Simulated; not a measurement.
# Li2PbSiS4, PBE: a self-consistent calculation at fixed positions

Program: an electronic-structure code (development build), plane waves with its own PAW datasets. The cell is disordered. It was generated, and needn't be a real material.

## Input

Lengths are in Å, energies in eV and positions fractional. Keys for the starting density, mixing and convergence are left out.

```yaml
crystal:
  lattice:
    - [6.499953, -0.238324, -0.243245]
    - [-0.636503, 4.634892, -0.062909]
    - [1.437698, -0.715567, 5.566243]
  atoms:
    - { symbol: Li, position: [0.417798, 0.190801, 0.519228] }
    - { symbol: Li, position: [0.922603, 0.538217, 0.733364] }
    - { symbol: Pb, position: [0.129453, 0.209397, 0.016513] }
    - { symbol: Si, position: [0.382042, 0.731439, 0.812213] }
    - { symbol: S, position: [0.495353, 0.574274, 0.182036] }
    - { symbol: S, position: [0.669407, 0.091496, 0.06521] }
    - { symbol: S, position: [0.127979, 0.770825, 0.317894] }
    - { symbol: S, position: [0.732225, 0.846435, 0.487353] }
kpoints:
  mp_grid: { grid: [3, 4, 3], shift: [0.0, 0.5, 0.5] }
magnetization:
  spin_polarized: false
scf:
  occupations: { method: methfessel_paxton, width: 0.1974 }
  lower_state_search: "off"
hamiltonian:
  pseudopotentials: { kind: paw }
  xc: pbe
basis:
  ecutwfc: 420
```

## Result

- Free energy: -16559.2602 eV per cell, -2069.9075 eV per atom (its zero depends on the PAW datasets)
- Energy extrapolated to zero smearing: -16559.2600 eV per cell
- Valence electrons: 48
- k-points at the start of the run: 18
- Spin: not polarised

Electrons near each atom are the smooth valence density's integral over a sphere (radii in Å: Li 1.40, Pb 1.40, Si 1.40, S 1.32). The spheres may overlap, only waves up to 11 Å⁻¹ are summed, and the values aren't ionic charges.

| Atom | Electrons |
|---|---|
| Li 1 | 2.52 |
| Li 2 | 2.36 |
| Pb 3 | 11.96 |
| Si 4 | 2.91 |
| S 5 | 5.11 |
| S 6 | 5.10 |
| S 7 | 5.14 |
| S 8 | 5.10 |

Long-wave Fourier components of the smooth valence density, as its integral over the cell times exp(-iG·r), in electrons:

| h k l | d, Å | Re | Im |
|---|---|---|---|
| 1 0 0 | 6.292 | 1.46 | -5.02 |
| 0 0 1 | 5.603 | 9.21 | -6.85 |
| 1 0 1 | 4.654 | 2.46 | -5.32 |
| 0 1 0 | 4.566 | 3.80 | -2.09 |
| 1 -1 0 | 3.970 | 6.33 | 5.64 |
| 1 0 -1 | 3.833 | 5.01 | -7.29 |
| 0 1 -1 | 3.804 | -0.45 | -10.8 |
| 1 -1 1 | 3.685 | 4.61 | 5.08 |
| 1 1 0 | 3.471 | -3.95 | -1.97 |
| 0 1 1 | 3.323 | 2.04 | -11.6 |
| 2 0 0 | 3.146 | -0.14 | -9.24 |
| 2 0 1 | 3.002 | -5.49 | -9.34 |
| 1 1 1 | 2.954 | 2.15 | -12.0 |
| 1 1 -1 | 2.948 | -1.20 | -2.84 |

This state isn't known to be the ground state.
